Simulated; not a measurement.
# Cu5Dy, PBE: a self-consistent calculation at fixed positions

Program: an electronic-structure code (development build), plane waves with its own PAW datasets. The cell matches entry 1524135 of the Crystallography Open Database, at 0.996 times its volume per atom.

## Input

Lengths are in Å, energies in eV and positions fractional. Keys for the starting density, mixing and convergence are left out.

```yaml
crystal:
  lattice:
    - [0.0, 3.50862083, 3.50862083]
    - [3.50862083, 0.0, 3.50862083]
    - [3.50862083, 3.50862083, 0.0]
  atoms:
    - { symbol: Cu, position: [0.625, 0.625, 0.625] }
    - { symbol: Cu, position: [0.125, 0.625, 0.625] }
    - { symbol: Cu, position: [0.625, 0.625, 0.125] }
    - { symbol: Cu, position: [0.625, 0.125, 0.625] }
    - { symbol: Dy, position: [0.0, 0.0, 0.0] }
    - { symbol: Cu, position: [0.25, 0.25, 0.25] }
kpoints:
  mp_grid: { grid: [5, 5, 5], shift: [0.0, 0.0, 0.0] }
magnetization:
  spin_polarized: true
scf:
  occupations: { method: fermi_dirac }
hamiltonian:
  pseudopotentials: { kind: paw }
  xc: pbe
basis:
  ecutwfc: 420
```

## Result

- Free energy: -43732.1426 eV per cell, -7288.6904 eV per atom (its zero depends on the PAW datasets)
- Energy extrapolated to zero smearing: -43732.0110 eV per cell
- Valence electrons: 115
- k-points at the start of the run: 63 (the crystal's symmetry wasn't imposed)
- Spin: collinear
- Total spin moment of the cell: about 4.9 μB

Electrons near each atom are the smooth valence density's integral over a sphere (radii in Å: Cu 1.40, Dy 1.40). The spheres may overlap, only waves up to 11 Å⁻¹ are summed, and the values aren't ionic charges. The spin moments are the program's own, from other spheres that don't overlap.

| Atom | Electrons | Spin moment, μB |
|---|---|---|
| Cu 1 | 18.77 | 0.01 |
| Cu 2 | 18.77 | 0.01 |
| Cu 3 | 18.77 | 0.01 |
| Cu 4 | 18.77 | 0.01 |
| Dy 5 | 17.72 | 4.75 |
| Cu 6 | 18.17 | 0.00 |

Long-wave Fourier components of the smooth valence density, as its integral over the cell times exp(-iG·r), in electrons:

| h k l | d, Å | Re | Im |
|---|---|---|---|
| 1 1 1 | 4.051 | -7.95 | -6.73 |
| 0 0 1 | 4.051 | -7.95 | 6.73 |
| 0 1 0 | 4.051 | -7.95 | 6.73 |
| 1 0 0 | 4.051 | -7.95 | 6.73 |
| 0 1 1 | 3.509 | -1.63 | 0.00 |
| 1 0 1 | 3.509 | -1.63 | 0.00 |
| 1 1 0 | 3.509 | -1.63 | 0.00 |
| 1 1 2 | 2.481 | 24.0 | 0.00 |
| 1 2 1 | 2.481 | 24.0 | 0.00 |
| 1 -1 0 | 2.481 | 24.0 | 0.00 |
| 2 1 1 | 2.481 | 24.0 | 0.00 |
| 0 1 -1 | 2.481 | 24.0 | 0.00 |
| 1 0 -1 | 2.481 | 24.0 | 0.00 |
| 0 1 2 | 2.116 | 25.9 | 28.6 |

This state isn't known to be the ground state. An open f shell has many self-consistent states, and a run often ends in a higher one.
